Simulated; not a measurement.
# Be2Cu2, a composed functional: a self-consistent calculation at fixed positions

Program: an electronic-structure code (development build), plane waves with its own PAW datasets. The cell is strained, with displaced atoms. It was generated, and needn't be a real material.

## Input

Lengths are in Å, energies in eV and positions fractional. Keys for the starting density, mixing and convergence are left out.

```yaml
crystal:
  lattice:
    - [5.394159, -0.110093, -0.000406]
    - [-0.055046, 2.740516, -0.028682]
    - [-0.000203, -0.028682, 2.604263]
  atoms:
    - { symbol: Be, position: [0.962828, 0.976708, 0.901645] }
    - { symbol: Be, position: [0.5, 0.986393, 0.976441] }
    - { symbol: Cu, position: [0.231631, 0.449408, 0.48305] }
    - { symbol: Cu, position: [0.753307, 0.463752, 0.518634] }
kpoints:
  mp_grid: { grid: [4, 7, 7], shift: [0.0, 0.5, 0.0] }
magnetization:
  spin_polarized: false
scf:
  occupations: { method: fermi_dirac, width: 0.1109 }
  lower_state_search: "off"
hamiltonian:
  pseudopotentials: { kind: paw }
  xc:
    exchange: { pbe: { weight: 1.0, kappa: 1.15, mu: 0.2583 } }
    correlation: pbesol
basis:
  ecutwfc: 420
```

## Result

- Free energy: -13490.6270 eV per cell, -3372.6567 eV per atom (its zero depends on the PAW datasets)
- Energy extrapolated to zero smearing: -13490.6065 eV per cell
- Valence electrons: 42
- k-points at the start of the run: 99
- Spin: not polarised

Electrons near each atom are the smooth valence density's integral over a sphere (radii in Å: Be 1.31, Cu 1.40). The spheres may overlap, only waves up to 11 Å⁻¹ are summed, and the values aren't ionic charges.

| Atom | Electrons |
|---|---|
| Be 1 | 2.55 |
| Be 2 | 2.15 |
| Cu 3 | 18.94 |
| Cu 4 | 19.22 |

Long-wave Fourier components of the smooth valence density, as the integral over the cell of the density times exp(-iG·r), in electrons:

| h k l | d, Å | Re | Im |
|---|---|---|---|
| 1 0 0 | 5.391 | 2.33 | 0.44 |
| 0 1 0 | 2.738 | -25.9 | -7.43 |
| 2 0 0 | 2.695 | -26.4 | -2.36 |
| 0 0 1 | 2.604 | -26.3 | 0.51 |
| 1 -1 0 | 2.482 | -0.58 | 0.21 |
| 1 1 0 | 2.402 | -2.80 | -0.81 |
| 1 0 -1 | 2.345 | 1.12 | -0.01 |
| 1 0 1 | 2.344 | -4.67 | 0.00 |
| 2 -1 0 | 1.961 | 21.9 | -3.91 |
| 0 1 -1 | 1.907 | 20.9 | 5.94 |
| 2 1 0 | 1.883 | 19.7 | 7.60 |
| 2 0 -1 | 1.873 | 21.3 | 2.13 |
| 2 0 1 | 1.872 | 20.6 | 1.85 |
| 0 1 1 | 1.867 | 20.3 | 5.58 |

This state isn't known to be the ground state.
